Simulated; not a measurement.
# Eu2Lu2Cu2Te6P, a composed functional: a self-consistent calculation at fixed positions

Program: an electronic-structure code (development build), plane waves with its own PAW datasets. The cell is a crystal's, with a point defect. It was generated, and needn't be a real material.

## Input

Lengths are in Å, energies in eV and positions fractional. Keys for the starting density, mixing and convergence are left out.

```yaml
crystal:
  lattice:
    - [4.39465, -0.0242, 0.029353]
    - [2.237588, -7.466771, 0.103045]
    - [-0.076003, 0.137521, -11.66716]
  atoms:
    - { symbol: Eu, position: [0.754723, 0.494057, 0.749246] }
    - { symbol: Eu, position: [0.252489, 0.512908, 0.249535] }
    - { symbol: Lu, position: [0.006449, 0.997679, 0.999973] }
    - { symbol: Lu, position: [0.988017, 0.006225, 0.498474] }
    - { symbol: Cu, position: [0.472706, 0.057287, 0.74893] }
    - { symbol: Cu, position: [0.532277, 0.936318, 0.249336] }
    - { symbol: Te, position: [0.074133, 0.839957, 0.754153] }
    - { symbol: Te, position: [0.920487, 0.157063, 0.245416] }
    - { symbol: Te, position: [0.367164, 0.281297, 0.941977] }
    - { symbol: Te, position: [0.646323, 0.714335, 0.439075] }
    - { symbol: Te, position: [0.634718, 0.718664, 0.060697] }
    - { symbol: Te, position: [0.353263, 0.284551, 0.55925] }
    - { symbol: P, position: [0.235559, 0.565678, 0.488488] }
kpoints:
  mp_grid: { grid: [4, 3, 2], shift: [0.5, 0.0, 0.0] }
magnetization:
  spin_polarized: false
scf:
  occupations: { method: fermi_dirac }
  lower_state_search: "off"
hamiltonian:
  pseudopotentials: { kind: paw }
  xc:
    exchange: { pbe: { weight: 1.0, kappa: 0.905, mu: 0.1203 } }
    correlation: lyp
basis:
  ecutwfc: 420
```

## Result

- Free energy: -101657.4034 eV per cell, -7819.8003 eV per atom (its zero depends on the PAW datasets)
- Energy extrapolated to zero smearing: -101656.4383 eV per cell
- Valence electrons: 223
- k-points at the start of the run: 12
- Spin: not polarised

Electrons near each atom are the smooth valence density's integral over a sphere (radii in Å: Eu 1.40, Lu 1.40, Cu 1.40, Te 1.40, P 1.39). The spheres may overlap, only waves up to 11 Å⁻¹ are summed, and the values aren't ionic charges.

| Atom | Electrons |
|---|---|
| Eu 1 | 14.67 |
| Eu 2 | 14.72 |
| Lu 3 | 22.73 |
| Lu 4 | 22.76 |
| Cu 5 | 18.32 |
| Cu 6 | 18.34 |
| Te 7 | 14.19 |
| Te 8 | 14.18 |
| Te 9 | 14.14 |
| Te 10 | 14.25 |
| Te 11 | 14.17 |
| Te 12 | 14.34 |
| P 13 | 4.86 |

Long-wave Fourier components of the smooth valence density, as its integral over the cell times exp(-iG·r), in electrons:

| h k l | d, Å | Re | Im |
|---|---|---|---|
| 0 0 1 | 11.664 | -3.79 | -0.97 |
| 0 1 0 | 7.453 | 49.5 | 2.61 |
| 0 1 -1 | 6.348 | -6.96 | -0.59 |
| 0 1 1 | 6.214 | 16.1 | -0.15 |
| 0 0 2 | 5.832 | -2.73 | 0.23 |
| 0 1 -2 | 4.646 | 13.0 | -0.70 |
| 0 1 2 | 4.541 | 10.2 | -1.32 |
| 1 1 0 | 4.227 | 1.16 | 3.56 |
| 1 0 0 | 4.203 | -1.07 | -1.49 |
| 1 1 -1 | 3.999 | 7.64 | -2.30 |
| 1 0 -1 | 3.961 | -7.08 | 0.07 |
| 1 1 1 | 3.950 | -6.52 | -5.17 |
| 1 0 1 | 3.947 | 5.00 | 1.22 |
| 0 0 3 | 3.888 | -3.88 | -1.59 |

This state isn't known to be the ground state.
